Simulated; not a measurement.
# SnCoS4Cu2, PBE with spin-orbit coupling: a self-consistent calculation at fixed positions

Program: an electronic-structure code (development build), plane waves with its own PAW datasets. The cell is strained, with displaced atoms. It was generated, and needn't be a real material.

## Input

Lengths are in Å, energies in eV and positions fractional. Keys for the starting density, mixing and convergence are left out.

```yaml
crystal:
  lattice:
    - [-0.057003, 5.30588, 0.015644]
    - [5.258081, -0.057003, 0.044278]
    - [2.55627, 2.608798, -5.381482]
  atoms:
    - { symbol: Sn, position: [0.494651, 0.480822, 0.016094] }
    - { symbol: Co, position: [0.99159, 0.008555, 0.999738], spin: 3, spin_axis: [0.30231, 0.70268, -0.64409] }
    - { symbol: S, position: [0.367634, 0.388563, 0.729424] }
    - { symbol: S, position: [0.628598, 0.107213, 0.266885] }
    - { symbol: S, position: [0.893676, 0.869463, 0.727806] }
    - { symbol: S, position: [0.088325, 0.609115, 0.295264] }
    - { symbol: Cu, position: [0.756748, 0.241074, 0.515799], spin: 1, spin_axis: [-0.43073, 0.10688, 0.89613] }
    - { symbol: Cu, position: [0.22811, 0.735761, 0.521199], spin: 1, spin_axis: [0.30231, 0.70268, -0.64409] }
kpoints:
  mp_grid: { grid: [4, 4, 4], shift: [0.5, 0.5, 0.5] }
magnetization:
  noncollinear: true
  spin_orbit: true
scf:
  occupations: { method: methfessel_paxton, width: 0.2879 }
hamiltonian:
  pseudopotentials: { kind: paw_fr }
  xc: pbe
basis:
  ecutwfc: 420
```

## Result

- Free energy: -28013.9169 eV per cell, -3501.7396 eV per atom (its zero depends on the PAW datasets)
- Energy extrapolated to zero smearing: -28013.9236 eV per cell
- Valence electrons: 93
- k-points at the start of the run: 64
- Spin: spinor wavefunctions
- Total spin moment of the cell: about (0.9, -0.6, -2.7) μB

Electrons near each atom are the smooth valence density's integral over a sphere (radii in Å: Sn 1.40, Co 1.39, S 1.32, Cu 1.40). The spheres may overlap, only waves up to 11 Å⁻¹ are summed, and the values aren't ionic charges. The spin moments are the program's own, under a smooth weight round each atom that overlaps its neighbours', so an atom can show some of a neighbour's spin and they needn't add up to the total.

| Atom | Electrons | Spin moment (x, y, z), μB |
|---|---|---|
| Sn 1 | 12.44 | 0.01, 0.00, -0.02 |
| Co 2 | 16.46 | 0.64, -0.41, -1.93 |
| S 3 | 5.54 | 0.03, -0.02, -0.09 |
| S 4 | 5.51 | 0.03, -0.02, -0.09 |
| S 5 | 5.62 | 0.03, -0.02, -0.09 |
| S 6 | 5.53 | 0.03, -0.02, -0.08 |
| Cu 7 | 18.95 | 0.03, -0.02, -0.09 |
| Cu 8 | 19.21 | 0.03, -0.02, -0.09 |

Long-wave Fourier components of the smooth valence density, as its integral over the cell times exp(-iG·r), in electrons:

| h k l | d, Å | Re | Im |
|---|---|---|---|
| 0 0 1 | 5.411 | -10.9 | 3.02 |
| 1 0 0 | 4.775 | 8.21 | 0.90 |
| 0 1 0 | 4.760 | 3.17 | -1.72 |
| 1 0 1 | 4.752 | 2.18 | 1.96 |
| 0 1 1 | 4.698 | 4.17 | -2.03 |
| 1 -1 0 | 3.775 | -8.51 | 1.39 |
| 1 1 1 | 3.694 | -8.36 | -0.03 |
| 1 -1 1 | 3.107 | 50.5 | 6.65 |
| 1 -1 -1 | 3.085 | 50.4 | -6.57 |
| 1 1 0 | 3.074 | 49.1 | 15.6 |
| 1 1 2 | 3.028 | 49.8 | -14.1 |
| 0 1 -1 | 2.998 | 6.26 | -2.32 |
| 1 0 -1 | 2.991 | 0.09 | -0.69 |
| 1 0 2 | 2.974 | 6.12 | 2.09 |

This state isn't known to be the ground state.
